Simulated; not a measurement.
# Ga14Rb2, a composed functional: a self-consistent calculation at fixed positions

Program: an electronic-structure code (development build), plane waves with its own PAW datasets. The cell is a slab in vacuum. It was generated, and needn't be a real material.

## Input

Lengths are in Å, energies in eV and positions fractional. Keys for the starting density, mixing and convergence are left out.

```yaml
crystal:
  lattice:
    - [6.424089, 0.0, 0.0]
    - [0.116164, 10.247007, 0.0]
    - [0.0, 0.0, 21.45338846]
  atoms:
    - { symbol: Ga, position: [0.383197, 0.469976, 0.47507327] }
    - { symbol: Ga, position: [0.302262, 0.244878, 0.60351722] }
    - { symbol: Ga, position: [0.592262, 0.071094, 0.43985095] }
    - { symbol: Ga, position: [0.562133, 0.852943, 0.39620781] }
    - { symbol: Ga, position: [0.30337, 0.23673, 0.41707063] }
    - { symbol: Ga, position: [0.893721, 0.698172, 0.42503293] }
    - { symbol: Ga, position: [0.308082, 0.696433, 0.41780813] }
    - { symbol: Ga, position: [0.596819, 0.115773, 0.55280812] }
    - { symbol: Ga, position: [0.874005, 0.235222, 0.41282318] }
    - { symbol: Ga, position: [0.092868, 0.60944, 0.5291922] }
    - { symbol: Rb, position: [0.601044, 0.752954, 0.57355882] }
    - { symbol: Rb, position: [0.112641, 0.976901, 0.5171453] }
    - { symbol: Ga, position: [0.10292, 0.337743, 0.5125201] }
    - { symbol: Ga, position: [0.799442, 0.469411, 0.47556449] }
    - { symbol: Ga, position: [0.606898, 0.385424, 0.57739314] }
    - { symbol: Ga, position: [0.906424, 0.260296, 0.60379219] }
kpoints:
  mp_grid: { grid: [3, 2, 1], shift: [0.0, 0.5, 0.0] }
magnetization:
  spin_polarized: false
scf:
  occupations: { method: fermi_dirac }
  lower_state_search: "off"
hamiltonian:
  pseudopotentials: { kind: paw }
  xc:
    exchange: { pbe: { weight: 1.0, kappa: 0.934, mu: 0.2228 } }
    correlation: lyp
efield:
  axis: 3
  dipole_correction: true
  amplitude: 0.057
basis:
  ecutwfc: 420
```

## Result

- Free energy: -59546.1492 eV per cell, -3721.6343 eV per atom (its zero depends on the PAW datasets)
- Energy extrapolated to zero smearing: -59545.9954 eV per cell
- Valence electrons: 200
- k-points at the start of the run: 3
- Spin: not polarised

Electrons near each atom are the smooth valence density's integral over a sphere (radii in Å: Ga 1.40, Rb 1.40). The spheres may overlap, only waves up to 11 Å⁻¹ are summed, and the values aren't ionic charges.

| Atom | Electrons |
|---|---|
| Ga 1 | 12.12 |
| Ga 2 | 12.08 |
| Ga 3 | 12.17 |
| Ga 4 | 11.98 |
| Ga 5 | 11.89 |
| Ga 6 | 11.88 |
| Ga 7 | 11.96 |
| Ga 8 | 12.00 |
| Ga 9 | 11.83 |
| Ga 10 | 11.94 |
| Rb 11 | 7.45 |
| Rb 12 | 7.48 |
| Ga 13 | 12.32 |
| Ga 14 | 12.10 |
| Ga 15 | 12.06 |
| Ga 16 | 12.05 |

Long-wave Fourier components of the smooth valence density, as the integral over the cell of the density times exp(-iG·r), in electrons:

| h k l | d, Å | Re | Im |
|---|---|---|---|
| 0 0 1 | 21.453 | -179 | -7.90 |
| 0 0 2 | 10.727 | 123 | 14.2 |
| 0 1 0 | 10.247 | -20.1 | -36.4 |
| 0 1 1 | 9.246 | 39.8 | 26.4 |
| 0 1 -1 | 9.246 | 1.39 | 36.7 |
| 0 1 2 | 7.410 | -51.5 | -11.5 |
| 0 1 -2 | 7.410 | 8.12 | -26.6 |
| 0 0 3 | 7.151 | -52.8 | -17.4 |
| 1 0 0 | 6.424 | -10.5 | 3.27 |
| 1 0 1 | 6.154 | 7.69 | 1.13 |
| 1 0 -1 | 6.154 | 8.01 | -5.49 |
| 0 1 3 | 5.864 | 50.0 | -1.71 |
| 0 1 -3 | 5.864 | -5.25 | 9.99 |
| 1 0 2 | 5.511 | -0.25 | -5.59 |

This state isn't known to be the ground state.
